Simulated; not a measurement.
# Co8Yb4, a composed functional: a self-consistent calculation at fixed positions

Program: an electronic-structure code (development build), plane waves with its own PAW datasets. The cell is a known structure type with other elements put in, at an estimated volume. It was generated, and needn't be a real material.

## Input

Lengths are in Å, energies in eV and positions fractional. Keys for the starting density, mixing and convergence are left out.

```yaml
crystal:
  lattice:
    - [6.399829, 0.0, 0.0]
    - [0.0, 3.88347, 0.0]
    - [0.0, 0.0, 7.386764]
  atoms:
    - { symbol: Co, position: [0.979, 0.25, 0.675] }
    - { symbol: Co, position: [0.521, 0.75, 0.175] }
    - { symbol: Co, position: [0.479, 0.25, 0.825] }
    - { symbol: Co, position: [0.021, 0.75, 0.325] }
    - { symbol: Co, position: [0.358, 0.25, 0.433] }
    - { symbol: Co, position: [0.142, 0.75, 0.933] }
    - { symbol: Co, position: [0.858, 0.25, 0.067] }
    - { symbol: Co, position: [0.642, 0.75, 0.567] }
    - { symbol: Yb, position: [0.243, 0.25, 0.111] }
    - { symbol: Yb, position: [0.257, 0.75, 0.611] }
    - { symbol: Yb, position: [0.743, 0.25, 0.389] }
    - { symbol: Yb, position: [0.757, 0.75, 0.889] }
kpoints:
  mp_grid: { grid: [3, 5, 3], shift: [0.0, 0.5, 0.5] }
magnetization:
  spin_polarized: false
scf:
  occupations: { method: fermi_dirac }
  lower_state_search: standard
hamiltonian:
  pseudopotentials: { kind: paw }
  xc: { exchange: r2scan, correlation: pbe }
basis:
  ecutwfc: 500
```

## Result

- Free energy: -96247.9128 eV per cell, -8020.6594 eV per atom (its zero depends on the PAW datasets)
- Energy extrapolated to zero smearing: -96247.2570 eV per cell
- Valence electrons: 232
- k-points at the start of the run: 12
- Spin: not polarised

Electrons near each atom are the smooth valence density's integral over a sphere (radii in Å: Co 1.39, Yb 1.40). The spheres may overlap, only waves up to 11 Å⁻¹ are summed, and the values aren't ionic charges.

| Atom | Electrons |
|---|---|
| Co 1 | 16.43 |
| Co 2 | 16.43 |
| Co 3 | 16.43 |
| Co 4 | 16.43 |
| Co 5 | 16.79 |
| Co 6 | 16.79 |
| Co 7 | 16.79 |
| Co 8 | 16.79 |
| Yb 9 | 22.54 |
| Yb 10 | 22.54 |
| Yb 11 | 22.54 |
| Yb 12 | 22.54 |

Long-wave Fourier components of the smooth valence density, as the integral over the cell of the density times exp(-iG·r), in electrons:

| h k l | d, Å | Re | Im |
|---|---|---|---|
| 1 0 1 | 4.837 | 10.2 | 0.00 |
| 1 0 -1 | 4.837 | 10.2 | 0.00 |
| 0 0 2 | 3.693 | 17.3 | 0.00 |
| 0 1 1 | 3.437 | -19.5 | 0.00 |
| 0 1 -1 | 3.437 | 19.5 | 0.00 |
| 2 0 0 | 3.200 | -28.6 | 0.00 |
| 1 0 2 | 3.199 | -31.1 | 0.00 |
| 1 0 -2 | 3.199 | 31.1 | 0.00 |
| 1 1 1 | 3.028 | -17.5 | 0.00 |
| 1 1 -1 | 3.028 | -17.5 | 0.00 |
| 1 -1 1 | 3.028 | 17.5 | 0.00 |
| 1 -1 -1 | 3.028 | 17.5 | 0.00 |
| 2 0 1 | 2.936 | 4.73 | 0.00 |
| 2 0 -1 | 2.936 | -4.73 | 0.00 |

This state isn't known to be the ground state. Spin polarisation was switched off, and a magnetic state may lie much lower.
